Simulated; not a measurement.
# SYb2As7, PBE: a self-consistent calculation at fixed positions

Program: an electronic-structure code (development build), plane waves with its own PAW datasets. The cell is a known structure type with other elements put in, then strained and with its atoms displaced. It was generated, and needn't be a real material.

## Input

Lengths are in Å, energies in eV and positions fractional. Keys for the starting density, mixing and convergence are left out.

```yaml
crystal:
  lattice:
    - [7.32509, -0.019702, -0.013012]
    - [-0.012727, 4.720775, -0.017403]
    - [-3.170099, -0.015385, 6.521797]
  atoms:
    - { symbol: S, position: [0.502465, 0.498652, 0.997855] }
    - { symbol: Yb, position: [0.194785, 0.012501, 0.30925] }
    - { symbol: Yb, position: [0.808466, 0.99704, 0.688979] }
    - { symbol: As, position: [0.554169, 0.995632, 0.339397] }
    - { symbol: As, position: [0.455249, 0.005633, 0.670418] }
    - { symbol: As, position: [0.160135, 0.005551, 0.956971] }
    - { symbol: As, position: [0.823885, 0.999483, 0.047002] }
    - { symbol: As, position: [0.2154, 0.514859, 0.287229] }
    - { symbol: As, position: [0.788872, 0.487752, 0.721258] }
    - { symbol: As, position: [0.002644, 0.904769, 0.506837] }
kpoints:
  mp_grid: { grid: [3, 4, 3], shift: [0.0, 0.5, 0.0] }
magnetization:
  spin_polarized: false
scf:
  occupations: { method: fermi_dirac }
  lower_state_search: "off"
hamiltonian:
  pseudopotentials: { kind: paw }
  xc: pbe
basis:
  ecutwfc: 420
```

## Result

- Free energy: -62475.6591 eV per cell, -6247.5659 eV per atom (its zero depends on the PAW datasets)
- Energy extrapolated to zero smearing: -62475.5289 eV per cell
- Valence electrons: 159
- k-points at the start of the run: 18
- Spin: not polarised

Electrons near each atom are the smooth valence density's integral over a sphere (radii in Å: S 1.32, Yb 1.40, As 1.40). The spheres may overlap, only waves up to 11 Å⁻¹ are summed, and the values aren't ionic charges.

| Atom | Electrons |
|---|---|
| S 1 | 4.91 |
| Yb 2 | 23.12 |
| Yb 3 | 23.23 |
| As 4 | 13.98 |
| As 5 | 13.94 |
| As 6 | 14.00 |
| As 7 | 13.89 |
| As 8 | 14.12 |
| As 9 | 14.10 |
| As 10 | 14.09 |

Long-wave Fourier components of the smooth valence density, as its integral over the cell times exp(-iG·r), in electrons:

| h k l | d, Å | Re | Im |
|---|---|---|---|
| 1 0 0 | 6.582 | 17.5 | 1.05 |
| 0 0 1 | 6.516 | -17.8 | 0.81 |
| 1 0 -1 | 6.181 | 49.9 | -0.03 |
| 0 1 0 | 4.721 | 71.1 | 5.47 |
| 1 0 1 | 3.861 | -42.2 | 1.37 |
| 1 -1 0 | 3.851 | 10.7 | -5.07 |
| 0 1 -1 | 3.836 | -12.5 | -6.78 |
| 1 1 0 | 3.821 | 10.1 | 7.01 |
| 0 1 1 | 3.809 | -11.1 | -6.21 |
| 1 -1 -1 | 3.753 | 10.6 | 6.36 |
| 1 1 -1 | 3.751 | 12.2 | -7.93 |
| 2 0 -1 | 3.653 | 24.4 | -3.04 |
| 1 0 -2 | 3.619 | -23.3 | 1.53 |
| 2 0 0 | 3.291 | -25.3 | -1.51 |

This state isn't known to be the ground state.
